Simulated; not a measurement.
# F4Yb2, PBEsol +U with spin-orbit coupling: a self-consistent calculation at fixed positions

Program: an electronic-structure code (development build), plane waves with its own PAW datasets. The cell is a known structure type with other elements put in, then strained and with its atoms displaced. It was generated, and needn't be a real material.

## Input

Lengths are in Å, energies in eV and positions fractional. Keys for the starting density, mixing and convergence are left out.

```yaml
crystal:
  lattice:
    - [3.382926, -0.001865, -0.005948]
    - [-0.001865, 3.379105, 0.014058]
    - [-0.011993, 0.028347, 6.810425]
  atoms:
    - { symbol: F, position: [0.997579, 0.978235, 0.999108] }
    - { symbol: F, position: [0.516433, 0.479042, 0.002652] }
    - { symbol: F, position: [0.528078, 0.968022, 0.662883] }
    - { symbol: F, position: [0.006143, 0.503374, 0.329118] }
    - { symbol: Yb, position: [0.472457, 0.949735, 0.251931] }
    - { symbol: Yb, position: [0.023375, 0.505691, 0.75022] }
kpoints:
  mp_grid: { grid: [5, 5, 3], shift: [0.0, 0.0, 0.0] }
magnetization:
  noncollinear: true
  spin_orbit: true
scf:
  occupations: { method: methfessel_paxton, width: 0.0455 }
hamiltonian:
  pseudopotentials: { kind: paw_fr }
  xc: pbesol
  hubbard:
    projectors: all-electron-ortho-atomic
    sites: [{ species: Yb, l: f, u_eff: 1.76 }]
basis:
  ecutwfc: 420
```

## Result

- Free energy: -30594.9947 eV per cell, -5099.1658 eV per atom (its zero depends on the PAW datasets)
- Energy extrapolated to zero smearing: -30594.9969 eV per cell
- Valence electrons: 76
- k-points at the start of the run: 38
- Spin: spinor wavefunctions, with every site's spin moment under 0.01 μB

Electrons near each atom are the smooth valence density's integral over a sphere (radii in Å: F 0.96, Yb 1.40). The spheres may overlap, only waves up to 11 Å⁻¹ are summed, and the values aren't ionic charges.

| Atom | Electrons |
|---|---|
| F 1 | 6.74 |
| F 2 | 6.74 |
| F 3 | 6.70 |
| F 4 | 6.71 |
| Yb 5 | 22.19 |
| Yb 6 | 22.16 |

Eigenvalues of the Hubbard occupation matrices (spin and orbital together):

- Yb 5 4f: 0.97 0.97 0.99 0.99 0.99 0.99 1.00 1.00 1.00 1.00 1.00 1.00 1.00 1.00
- Yb 6 4f: 0.97 0.97 0.99 0.99 1.00 1.00 1.00 1.00 1.00 1.00 1.00 1.00 1.00 1.00

Long-wave Fourier components of the smooth valence density, as its integral over the cell times exp(-iG·r), in electrons:

| h k l | d, Å | Re | Im |
|---|---|---|---|
| 0 0 1 | 6.810 | 6.65 | -0.24 |
| 0 0 2 | 3.405 | -29.5 | 0.06 |
| 1 0 0 | 3.383 | 0.19 | -4.15 |
| 0 1 0 | 3.379 | -0.98 | 7.43 |
| 0 1 1 | 3.037 | 3.34 | -23.6 |
| 1 0 -1 | 3.034 | 1.88 | -23.3 |
| 1 0 1 | 3.026 | -0.99 | 23.8 |
| 0 1 -1 | 3.017 | -4.12 | 22.2 |
| 0 1 2 | 2.409 | 1.76 | -12.9 |
| 1 0 -2 | 2.404 | -1.47 | -3.09 |
| 1 0 2 | 2.396 | 0.50 | 12.7 |
| 1 -1 0 | 2.392 | -28.0 | 3.75 |
| 1 1 0 | 2.389 | -26.5 | -3.06 |
| 0 1 -2 | 2.389 | 0.56 | 2.08 |

This state isn't known to be the ground state.
